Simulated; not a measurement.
# Re2Mn2O8C, a composed functional: a self-consistent calculation at fixed positions

Program: an electronic-structure code (development build), plane waves with its own PAW datasets. The cell is a crystal's, with a point defect. It was generated, and needn't be a real material.

## Input

Lengths are in Å, energies in eV and positions fractional. Keys for the starting density, mixing and convergence are left out.

```yaml
crystal:
  lattice:
    - [4.832162, -0.019227, 0.042438]
    - [-0.022549, 5.923944, 0.087008]
    - [-0.201494, 0.079377, 5.018427]
  atoms:
    - { symbol: Re, position: [0.015726, 0.155283, 0.252129] }
    - { symbol: Re, position: [0.01616, 0.83941, 0.747524] }
    - { symbol: Mn, position: [0.497708, 0.676511, 0.253314] }
    - { symbol: Mn, position: [0.500732, 0.301608, 0.778556] }
    - { symbol: O, position: [0.219836, 0.11783, 0.941103] }
    - { symbol: O, position: [0.788665, 0.110637, 0.558642] }
    - { symbol: O, position: [0.790905, 0.89978, 0.057944] }
    - { symbol: O, position: [0.198045, 0.901109, 0.443728] }
    - { symbol: O, position: [0.237341, 0.378851, 0.387189] }
    - { symbol: O, position: [0.735772, 0.380579, 0.108235] }
    - { symbol: O, position: [0.749142, 0.635166, 0.596466] }
    - { symbol: O, position: [0.278923, 0.622147, 0.905574] }
    - { symbol: C, position: [0.531274, 0.915138, 0.838866] }
kpoints:
  mp_grid: { grid: [4, 3, 4], shift: [0.0, 0.5, 0.0] }
magnetization:
  spin_polarized: false
scf:
  occupations: { method: cold, width: 0.0774 }
  lower_state_search: "off"
hamiltonian:
  pseudopotentials: { kind: paw }
  xc: { exchange: rpbe, correlation: lyp }
total_charge: -1
basis:
  ecutwfc: 420
```

## Result

- Free energy: -34331.1196 eV per cell, -2640.8554 eV per atom (its zero depends on the PAW datasets)
- Energy extrapolated to zero smearing: -34331.1160 eV per cell
- Valence electrons: 113
- k-points at the start of the run: 26
- Spin: not polarised

Electrons near each atom are the smooth valence density's integral over a sphere (radii in Å: Re 1.40, Mn 1.40, O 0.95, C 1.06). The spheres may overlap, only waves up to 11 Å⁻¹ are summed, and the values aren't ionic charges.

| Atom | Electrons |
|---|---|
| Re 1 | 14.64 |
| Re 2 | 14.58 |
| Mn 3 | 14.40 |
| Mn 4 | 14.55 |
| O 5 | 5.83 |
| O 6 | 5.77 |
| O 7 | 5.83 |
| O 8 | 5.90 |
| O 9 | 5.72 |
| O 10 | 5.65 |
| O 11 | 5.67 |
| O 12 | 5.68 |
| C 13 | 3.51 |

Long-wave Fourier components of the smooth valence density, as its integral over the cell times exp(-iG·r), in electrons:

| h k l | d, Å | Re | Im |
|---|---|---|---|
| 0 1 0 | 5.922 | 7.78 | 0.82 |
| 0 0 1 | 5.018 | 3.42 | 1.85 |
| 1 0 0 | 4.830 | -1.41 | -1.63 |
| 0 1 1 | 3.887 | -0.79 | 2.12 |
| 0 1 -1 | 3.772 | 0.36 | -5.89 |
| 1 -1 0 | 3.755 | 22.4 | 0.65 |
| 1 1 0 | 3.731 | 21.1 | -1.14 |
| 1 0 -1 | 3.535 | -4.57 | 2.26 |
| 1 0 1 | 3.427 | -5.88 | -3.07 |
| 1 -1 -1 | 3.071 | -30.4 | 3.46 |
| 1 1 -1 | 3.001 | 30.2 | 4.02 |
| 1 1 1 | 2.987 | -30.5 | -0.32 |
| 0 2 0 | 2.961 | -15.8 | -0.70 |
| 1 -1 1 | 2.946 | 29.4 | -4.75 |

This state isn't known to be the ground state.
